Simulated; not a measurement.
# TlMnF4, PBE0: a self-consistent calculation at fixed positions

Program: an electronic-structure code (development build), plane waves with its own PAW datasets. The cell is a known structure type with other elements put in, at an estimated volume. It was generated, and needn't be a real material.

## Input

Lengths are in Å, energies in eV and positions fractional. Keys for the starting density, mixing and convergence are left out.

```yaml
crystal:
  lattice:
    - [3.56761435, 0.0, 0.0]
    - [0.0, 3.56761435, 0.0]
    - [0.0, 0.0, 6.29520919]
  atoms:
    - { symbol: Tl, position: [0.0, 0.0, 0.0] }
    - { symbol: Mn, position: [0.5, 0.5, 0.5] }
    - { symbol: F, position: [0.5, 0.0, 0.5] }
    - { symbol: F, position: [0.0, 0.5, 0.5] }
    - { symbol: F, position: [0.5, 0.5, 0.215] }
    - { symbol: F, position: [0.5, 0.5, 0.785] }
kpoints:
  mp_grid: { grid: [3, 3, 2], shift: [0, 0, 0] }
magnetization:
  spin_polarized: false
scf:
  occupations: { method: fermi_dirac }
hamiltonian:
  pseudopotentials: { kind: paw }
  xc: pbe0
basis:
  ecutwfc: 420
```

## Result

The hybrid ran on the mesh above. Its free energy and density were then corrected to a 5×5×3 mesh, by adding the change that a PBE run showed between the two meshes.

- Free energy: -18574.1641 eV per cell, -3095.6940 eV per atom (its zero depends on the PAW datasets)
- Valence electrons: 56
- k-points at the start of the run: 6
- Spin: not polarised

Electrons near each atom are the smooth valence density's integral over a sphere (radii in Å: Tl 1.40, Mn 1.40, F 0.96). The spheres may overlap, only waves up to 11 Å⁻¹ are summed, and the values aren't ionic charges.

| Atom | Electrons |
|---|---|
| Tl 1 | 11.10 |
| Mn 2 | 17.07 |
| F 3 | 6.87 |
| F 4 | 6.87 |
| F 5 | 6.78 |
| F 6 | 6.78 |

Long-wave Fourier components of the smooth valence density, as the integral over the cell of the density times exp(-iG·r), in electrons:

| h k l | d, Å | Re | Im |
|---|---|---|---|
| 0 0 1 | 6.295 | -12.8 | 0.00 |
| 0 1 0 | 3.568 | -15.0 | 0.00 |
| 1 0 0 | 3.568 | -15.0 | 0.00 |
| 0 0 2 | 3.148 | 18.7 | 0.00 |
| 0 1 1 | 3.104 | 15.1 | 0.00 |
| 0 1 -1 | 3.104 | 15.1 | 0.00 |
| 1 0 1 | 3.104 | 15.1 | 0.00 |
| 1 0 -1 | 3.104 | 15.1 | 0.00 |
| 1 1 0 | 2.523 | 14.8 | 0.00 |
| 1 -1 0 | 2.523 | 14.8 | 0.00 |
| 0 1 2 | 2.360 | 5.04 | 0.00 |
| 0 1 -2 | 2.360 | 5.04 | 0.00 |
| 1 0 2 | 2.360 | 5.04 | 0.00 |
| 1 0 -2 | 2.360 | 5.04 | 0.00 |

This state isn't known to be the ground state. Spin polarisation was switched off, and a magnetic state may lie much lower.
